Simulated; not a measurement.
# Ag2Ga2Se3, r2SCAN: a self-consistent calculation at fixed positions

Program: an electronic-structure code (development build), plane waves with its own PAW datasets. The cell is a crystal's, with a point defect. It was generated, and needn't be a real material.

## Input

Lengths are in Å, energies in eV and positions fractional. Keys for the starting density, mixing and convergence are left out.

```yaml
crystal:
  lattice:
    - [0.036093, 5.911968, 0.024261]
    - [5.869357, 0.036093, 0.012285]
    - [2.941569, 2.951999, -5.356728]
  atoms:
    - { symbol: Ag, position: [0.007997, 0.009954, 0.995973] }
    - { symbol: Ag, position: [0.779668, 0.229975, 0.508735] }
    - { symbol: Ga, position: [0.496722, 0.517359, 0.001386] }
    - { symbol: Ga, position: [0.272252, 0.759499, 0.481407] }
    - { symbol: Se, position: [0.353299, 0.396622, 0.767884] }
    - { symbol: Se, position: [0.582266, 0.113732, 0.255027] }
    - { symbol: Se, position: [0.872211, 0.812227, 0.754639] }
kpoints:
  mp_grid: { grid: [4, 4, 4], shift: [0.0, 0.5, 0.5] }
magnetization:
  spin_polarized: false
scf:
  occupations: { method: fermi_dirac }
  lower_state_search: "off"
hamiltonian:
  pseudopotentials: { kind: paw }
  xc: r2scan
total_charge: 1
basis:
  ecutwfc: 500
```

## Result

- Free energy: -39230.5019 eV per cell, -5604.3574 eV per atom (its zero depends on the PAW datasets)
- Energy extrapolated to zero smearing: -39230.4609 eV per cell
- Valence electrons: 111
- k-points at the start of the run: 32
- Spin: not polarised

Electrons near each atom are the smooth valence density's integral over a sphere (radii in Å: Ag 1.40, Ga 1.40, Se 1.40). The spheres may overlap, only waves up to 11 Å⁻¹ are summed, and the values aren't ionic charges.

| Atom | Electrons |
|---|---|
| Ag 1 | 17.95 |
| Ag 2 | 17.88 |
| Ga 3 | 11.98 |
| Ga 4 | 12.07 |
| Se 5 | 15.09 |
| Se 6 | 15.14 |
| Se 7 | 15.16 |

Long-wave Fourier components of the smooth valence density, as its integral over the cell times exp(-iG·r), in electrons:

| h k l | d, Å | Re | Im |
|---|---|---|---|
| 0 0 1 | 5.375 | 1.63 | 13.9 |
| 1 0 0 | 5.198 | -4.16 | 9.78 |
| 1 0 1 | 5.162 | 9.12 | 6.89 |
| 0 1 0 | 5.160 | 12.7 | -9.58 |
| 0 1 1 | 5.142 | -10.2 | -10.5 |
| 1 1 1 | 4.191 | -12.5 | 0.80 |
| 1 -1 0 | 4.140 | 12.4 | 3.23 |
| 1 1 0 | 3.319 | 37.1 | 28.1 |
| 1 1 2 | 3.291 | 50.0 | -36.9 |
| 1 -1 -1 | 3.284 | 47.9 | -36.7 |
| 1 -1 1 | 3.275 | 45.4 | 30.4 |
| 1 0 -1 | 3.075 | -2.00 | -16.8 |
| 0 1 -1 | 3.064 | 9.46 | 16.1 |
| 1 0 2 | 3.053 | 17.9 | -3.18 |

This state isn't known to be the ground state.
